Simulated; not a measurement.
# LuFe2O4, r2SCAN +U: a self-consistent calculation at fixed positions

Program: an electronic-structure code (development build), plane waves with its own PAW datasets. The cell is strained, with displaced atoms. It was generated, and needn't be a real material.

## Input

Lengths are in Å, energies in eV and positions fractional. Keys for the starting density, mixing and convergence are left out.

```yaml
crystal:
  lattice:
    - [3.364962, 0.01894, 0.011947]
    - [-1.666079, 2.924865, -0.03839]
    - [0.018325, -2.047897, 8.424403]
  atoms:
    - { symbol: Lu, position: [0.983907, 0.006145, 0.007685] }
    - { symbol: Fe, position: [0.155845, 0.435511, 0.641067] }
    - { symbol: Fe, position: [0.773234, 0.541148, 0.349204] }
    - { symbol: O, position: [0.131561, 0.277788, 0.371998] }
    - { symbol: O, position: [0.842916, 0.768414, 0.625116] }
    - { symbol: O, position: [0.305322, 0.583367, 0.895577] }
    - { symbol: O, position: [0.694707, 0.427042, 0.139454] }
kpoints:
  mp_grid: { grid: [6, 6, 2], shift: [0.0, 0.5, 0.5] }
magnetization:
  spin_polarized: true
scf:
  occupations: { method: fermi_dirac }
hamiltonian:
  pseudopotentials: { kind: paw }
  xc: r2scan
  hubbard:
    projectors: all-electron-ortho-atomic
    sites: [{ species: Fe, l: d, u_eff: 2.2 }]
basis:
  ecutwfc: 500
```

## Result

- Free energy: -25993.5019 eV per cell, -3713.3574 eV per atom (its zero depends on the PAW datasets)
- Energy extrapolated to zero smearing: -25993.4777 eV per cell
- Valence electrons: 81
- k-points at the start of the run: 36
- Spin: collinear
- Total spin moment of the cell: about 9.0 μB

Electrons near each atom are the smooth valence density's integral over a sphere (radii in Å: Lu 1.40, Fe 1.40, O 0.95). The spheres may overlap, only waves up to 11 Å⁻¹ are summed, and the values aren't ionic charges. The spin moments are the program's own, from other spheres that don't overlap.

| Atom | Electrons | Spin moment, μB |
|---|---|---|
| Lu 1 | 23.23 | 0.01 |
| Fe 2 | 15.69 | 3.48 |
| Fe 3 | 16.25 | 3.58 |
| O 4 | 5.81 | 0.33 |
| O 5 | 5.79 | 0.26 |
| O 6 | 5.82 | 0.06 |
| O 7 | 5.88 | 0.15 |

Long-wave Fourier components of the smooth valence density, as the integral over the cell of the density times exp(-iG·r), in electrons:

| h k l | d, Å | Re | Im |
|---|---|---|---|
| 0 0 1 | 8.401 | 5.33 | -2.64 |
| 0 0 2 | 4.201 | 13.5 | -2.50 |
| 0 1 -1 | 2.921 | 27.7 | -0.64 |
| 1 0 0 | 2.912 | 27.1 | 3.86 |
| 1 -1 0 | 2.880 | 21.3 | 3.83 |
| 1 0 -1 | 2.860 | -10.8 | -2.31 |
| 0 1 0 | 2.844 | -12.0 | -1.89 |
| 1 -1 1 | 2.841 | -7.61 | -1.18 |
| 0 0 3 | 2.800 | 37.1 | 1.53 |
| 0 1 -2 | 2.682 | 23.2 | 3.04 |
| 1 0 1 | 2.654 | 21.6 | 2.47 |
| 1 -1 -1 | 2.621 | 29.2 | 3.84 |
| 1 0 -2 | 2.540 | 17.4 | 3.64 |
| 1 -1 2 | 2.536 | 21.8 | 5.03 |

This state isn't known to be the ground state.
